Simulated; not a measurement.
# Pb2Ti2O6, r2SCAN: a self-consistent calculation at fixed positions

Program: an electronic-structure code (development build), plane waves with its own PAW datasets. The cell matches entry 2107531 of the Crystallography Open Database, at 1.040 times its volume per atom.

## Input

Lengths are in Å, energies in eV and positions fractional. Keys for the starting density, mixing and convergence are left out.

```yaml
crystal:
  lattice:
    - [4.0166625, 4.0166625, 0.0]
    - [0.0, 4.0166625, 4.0166625]
    - [4.0166625, 0.0, 4.0166625]
  atoms:
    - { symbol: Pb, position: [0.0, 0.0, 0.0] }
    - { symbol: Pb, position: [0.5, 0.5, 0.5] }
    - { symbol: Ti, position: [0.25, 0.25, 0.25] }
    - { symbol: Ti, position: [0.75, 0.75, 0.75] }
    - { symbol: O, position: [0.0, 0.5, 0.0] }
    - { symbol: O, position: [0.5, 0.0, 0.5] }
    - { symbol: O, position: [0.0, 0.0, 0.5] }
    - { symbol: O, position: [0.5, 0.5, 0.0] }
    - { symbol: O, position: [0.0, 0.5, 0.5] }
    - { symbol: O, position: [0.5, 0.0, 0.0] }
kpoints:
  mp_grid: { grid: [4, 4, 4], shift: [0.0, 0.0, 0.0] }
magnetization:
  spin_polarized: true
scf:
  occupations: { method: fermi_dirac }
hamiltonian:
  pseudopotentials: { kind: paw }
  xc: r2scan
basis:
  ecutwfc: 500
```

## Result

- Free energy: -32271.2577 eV per cell, -3227.1258 eV per atom (its zero depends on the PAW datasets)
- Energy extrapolated to zero smearing: -32271.2576 eV per cell
- Valence electrons: 88
- k-points at the start of the run: 8
- Spin: collinear, with every site's spin moment under 0.01 μB

Electrons near each atom are the smooth valence density's integral over a sphere (radii in Å: Pb 1.40, Ti 1.40, O 0.95). The spheres may overlap, only waves up to 11 Å⁻¹ are summed, and the values aren't ionic charges.

| Atom | Electrons |
|---|---|
| Pb 1 | 11.73 |
| Pb 2 | 11.73 |
| Ti 3 | 11.52 |
| Ti 4 | 11.52 |
| O 5 | 5.69 |
| O 6 | 5.69 |
| O 7 | 5.69 |
| O 8 | 5.69 |
| O 9 | 5.69 |
| O 10 | 5.69 |

Long-wave Fourier components of the smooth valence density, as its integral over the cell times exp(-iG·r), in electrons:

| h k l | d, Å | Re | Im |
|---|---|---|---|
| 0 1 1 | 4.017 | -8.70 | 0.00 |
| 1 0 1 | 4.017 | -8.70 | 0.00 |
| 1 1 0 | 4.017 | -8.70 | 0.00 |
| 0 1 -1 | 2.840 | 18.9 | 0.00 |
| 1 0 -1 | 2.840 | 18.9 | 0.00 |
| 1 1 2 | 2.840 | 18.9 | 0.00 |
| 1 2 1 | 2.840 | 18.9 | 0.00 |
| 1 -1 0 | 2.840 | 18.9 | 0.00 |
| 2 1 1 | 2.840 | 18.9 | 0.00 |
| 0 0 2 | 2.319 | 21.6 | 0.00 |
| 0 2 0 | 2.319 | 21.6 | 0.00 |
| 2 0 0 | 2.319 | 21.6 | 0.00 |
| 2 2 2 | 2.319 | 21.6 | 0.00 |
| 0 2 2 | 2.008 | 36.6 | 0.00 |

This state isn't known to be the ground state.
